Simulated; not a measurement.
# Fe2Al4O8, PBE: a self-consistent calculation at fixed positions

Program: an electronic-structure code (development build), plane waves with its own PAW datasets. The cell is strained, with displaced atoms. It was generated, and needn't be a real material.

## Input

Lengths are in Å, energies in eV and positions fractional. Keys for the starting density, mixing and convergence are left out.

```yaml
crystal:
  lattice:
    - [0.02367, 3.95766, 3.938737]
    - [3.964574, 0.005528, 3.956879]
    - [3.961845, 3.973073, 0.008257]
  atoms:
    - { symbol: Fe, position: [0.107451, 0.134931, 0.13715] }
    - { symbol: Fe, position: [0.877117, 0.868215, 0.878766] }
    - { symbol: Al, position: [0.498515, 0.504809, 0.504336] }
    - { symbol: Al, position: [0.992193, 0.493482, 0.512429] }
    - { symbol: Al, position: [0.506681, 0.490322, 0.007653] }
    - { symbol: Al, position: [0.510145, 0.012168, 0.500289] }
    - { symbol: O, position: [0.277753, 0.268959, 0.26189] }
    - { symbol: O, position: [0.294347, 0.757004, 0.710472] }
    - { symbol: O, position: [0.264001, 0.251874, 0.717726] }
    - { symbol: O, position: [0.734256, 0.279662, 0.753223] }
    - { symbol: O, position: [0.705885, 0.264292, 0.262652] }
    - { symbol: O, position: [0.74088, 0.725657, 0.736183] }
    - { symbol: O, position: [0.259758, 0.719836, 0.242053] }
    - { symbol: O, position: [0.738163, 0.744035, 0.287949] }
kpoints:
  mp_grid: { grid: [4, 4, 4], shift: [0.0, 0.5, 0.5] }
magnetization:
  spin_polarized: false
scf:
  occupations: { method: fermi_dirac }
  lower_state_search: "off"
hamiltonian:
  pseudopotentials: { kind: paw }
  xc: pbe
basis:
  ecutwfc: 420
```

## Result

- Free energy: -15658.8251 eV per cell, -1118.4875 eV per atom (its zero depends on the PAW datasets)
- Energy extrapolated to zero smearing: -15658.6005 eV per cell
- Valence electrons: 92
- k-points at the start of the run: 32
- Spin: not polarised

Electrons near each atom are the smooth valence density's integral over a sphere (radii in Å: Fe 1.40, Al 1.40, O 0.95). The spheres may overlap, only waves up to 11 Å⁻¹ are summed, and the values aren't ionic charges.

| Atom | Electrons |
|---|---|
| Fe 1 | 16.40 |
| Fe 2 | 16.43 |
| Al 3 | 3.96 |
| Al 4 | 4.27 |
| Al 5 | 4.68 |
| Al 6 | 4.71 |
| O 7 | 5.93 |
| O 8 | 5.89 |
| O 9 | 5.91 |
| O 10 | 5.92 |
| O 11 | 5.99 |
| O 12 | 5.94 |
| O 13 | 5.87 |
| O 14 | 5.91 |

Long-wave Fourier components of the smooth valence density, as its integral over the cell times exp(-iG·r), in electrons:

| h k l | d, Å | Re | Im |
|---|---|---|---|
| 1 1 1 | 4.578 | -9.44 | 0.02 |
| 0 1 0 | 4.570 | 11.4 | -0.36 |
| 0 0 1 | 4.566 | 11.3 | -0.97 |
| 1 0 0 | 4.542 | 11.6 | 1.17 |
| 1 0 1 | 3.963 | 0.92 | 0.84 |
| 0 1 1 | 3.951 | -2.10 | -0.21 |
| 1 1 0 | 3.944 | 0.20 | -0.05 |
| 1 1 2 | 2.805 | -22.9 | -0.45 |
| 1 2 1 | 2.801 | -23.2 | 0.89 |
| 0 1 -1 | 2.799 | 22.0 | -0.46 |
| 2 1 1 | 2.792 | -23.3 | -1.62 |
| 1 -1 0 | 2.791 | 22.4 | -0.31 |
| 1 0 -1 | 2.782 | 22.9 | 2.12 |
| 1 0 2 | 2.392 | -14.9 | 0.66 |

This state isn't known to be the ground state.
